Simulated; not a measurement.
# O4Er2Rb2, PBE: a self-consistent calculation at fixed positions

Program: an electronic-structure code (development build), plane waves with its own PAW datasets. The cell is disordered. It was generated, and needn't be a real material.

## Input

Lengths are in Å, energies in eV and positions fractional. Keys for the starting density, mixing and convergence are left out.

```yaml
crystal:
  lattice:
    - [5.025756, 0.206383, 0.103617]
    - [-0.47438, 5.353709, 0.550751]
    - [-0.180927, 0.144196, 5.491878]
  atoms:
    - { symbol: O, position: [0.74543, 0.691173, 0.370575] }
    - { symbol: O, position: [0.862277, 0.898721, 0.087897] }
    - { symbol: O, position: [0.763401, 0.179696, 0.090661] }
    - { symbol: O, position: [0.845981, 0.416325, 0.522547] }
    - { symbol: Er, position: [0.178334, 0.188165, 0.898925] }
    - { symbol: Er, position: [0.491701, 0.15845, 0.433875] }
    - { symbol: Rb, position: [0.605377, 0.66295, 0.802976] }
    - { symbol: Rb, position: [0.221675, 0.663049, 0.294356] }
kpoints:
  mp_grid: { grid: [4, 4, 4], shift: [0.5, 0.5, 0.5] }
magnetization:
  spin_polarized: false
scf:
  occupations: { method: fermi_dirac }
  lower_state_search: "off"
hamiltonian:
  pseudopotentials: { kind: paw }
  xc: pbe
basis:
  ecutwfc: 420
```

## Result

- Free energy: -32969.0589 eV per cell, -4121.1324 eV per atom (its zero depends on the PAW datasets)
- Energy extrapolated to zero smearing: -32968.5282 eV per cell
- Valence electrons: 86
- k-points at the start of the run: 32
- Spin: not polarised

Electrons near each atom are the smooth valence density's integral over a sphere (radii in Å: O 0.95, Er 1.40, Rb 1.40). The spheres may overlap, only waves up to 11 Å⁻¹ are summed, and the values aren't ionic charges.

| Atom | Electrons |
|---|---|
| O 1 | 5.50 |
| O 2 | 5.55 |
| O 3 | 5.54 |
| O 4 | 5.54 |
| Er 5 | 20.13 |
| Er 6 | 20.16 |
| Rb 7 | 7.64 |
| Rb 8 | 7.66 |

Long-wave Fourier components of the smooth valence density, as its integral over the cell times exp(-iG·r), in electrons:

| h k l | d, Å | Re | Im |
|---|---|---|---|
| 0 0 1 | 5.449 | -1.75 | -5.65 |
| 0 1 0 | 5.351 | 10.3 | -21.0 |
| 1 0 0 | 5.026 | -7.40 | -0.46 |
| 0 1 1 | 4.094 | 14.2 | -3.82 |
| 1 -1 0 | 3.746 | 9.01 | -9.83 |
| 1 0 -1 | 3.704 | 11.4 | -13.4 |
| 1 0 1 | 3.685 | 27.4 | -4.07 |
| 0 1 -1 | 3.591 | 0.93 | 0.92 |
| 1 1 0 | 3.586 | -17.0 | -1.03 |
| 1 -1 -1 | 3.235 | 28.3 | 2.50 |
| 1 1 1 | 3.117 | 26.9 | -16.9 |
| 1 -1 1 | 2.958 | 17.6 | 32.8 |
| 1 1 -1 | 2.887 | -13.9 | -5.70 |
| 0 0 2 | 2.725 | 14.6 | 22.9 |

This state isn't known to be the ground state.
